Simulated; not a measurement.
# Pt6Sn2, PBE: a self-consistent calculation at fixed positions

Program: an electronic-structure code (development build), plane waves with its own PAW datasets. The cell is a crystal's, with a point defect. It was generated, and needn't be a real material.

## Input

Lengths are in Å, energies in eV and positions fractional. Keys for the starting density, mixing and convergence are left out.

```yaml
crystal:
  lattice:
    - [5.827334, -0.081947, -0.092934]
    - [-0.065637, 4.536591, 0.103496]
    - [-0.08073, 0.112245, 5.04405]
  atoms:
    - { symbol: Pt, position: [0.028119, 0.273593, 0.659459] }
    - { symbol: Pt, position: [0.512327, 0.252724, 0.682984] }
    - { symbol: Pt, position: [0.507629, 0.758998, 0.309857] }
    - { symbol: Pt, position: [0.035351, 0.77215, 0.346466] }
    - { symbol: Sn, position: [0.245205, 0.767566, 0.810859] }
    - { symbol: Pt, position: [0.759543, 0.257214, 0.120718] }
    - { symbol: Sn, position: [0.274538, 0.218767, 0.184926] }
    - { symbol: Pt, position: [0.775355, 0.72748, 0.813491] }
kpoints:
  mp_grid: { grid: [3, 4, 4], shift: [0.5, 0.0, 0.0] }
magnetization:
  spin_polarized: false
scf:
  occupations: { method: fermi_dirac }
  lower_state_search: "off"
hamiltonian:
  pseudopotentials: { kind: paw }
  xc: pbe
basis:
  ecutwfc: 420
```

## Result

- Free energy: -87186.6457 eV per cell, -10898.3307 eV per atom (its zero depends on the PAW datasets)
- Energy extrapolated to zero smearing: -87186.5550 eV per cell
- Valence electrons: 136
- k-points at the start of the run: 26
- Spin: not polarised

Electrons near each atom are the smooth valence density's integral over a sphere (radii in Å: Pt 1.40, Sn 1.40). The spheres may overlap, only waves up to 11 Å⁻¹ are summed, and the values aren't ionic charges.

| Atom | Electrons |
|---|---|
| Pt 1 | 17.10 |
| Pt 2 | 17.06 |
| Pt 3 | 17.02 |
| Pt 4 | 17.12 |
| Sn 5 | 12.49 |
| Pt 6 | 17.00 |
| Sn 7 | 12.50 |
| Pt 8 | 17.03 |

Long-wave Fourier components of the smooth valence density, as its integral over the cell times exp(-iG·r), in electrons:

| h k l | d, Å | Re | Im |
|---|---|---|---|
| 1 0 0 | 5.823 | 1.39 | 3.37 |
| 0 0 1 | 5.038 | -2.87 | 3.62 |
| 0 1 0 | 4.532 | 1.06 | 0.02 |
| 1 0 -1 | 3.870 | 0.29 | 5.71 |
| 1 0 1 | 3.753 | -6.58 | 12.8 |
| 1 -1 0 | 3.625 | -2.63 | -8.05 |
| 1 1 0 | 3.530 | 0.22 | -2.35 |
| 0 1 1 | 3.446 | 6.39 | -9.86 |
| 0 1 -1 | 3.297 | -6.49 | 1.42 |
| 1 -1 -1 | 3.022 | -6.73 | -5.07 |
| 1 1 1 | 2.913 | -0.53 | -8.24 |
| 2 0 0 | 2.912 | 4.46 | -4.34 |
| 1 1 -1 | 2.870 | 6.41 | 4.58 |
| 1 -1 1 | 2.869 | 0.35 | 1.12 |

This state isn't known to be the ground state.
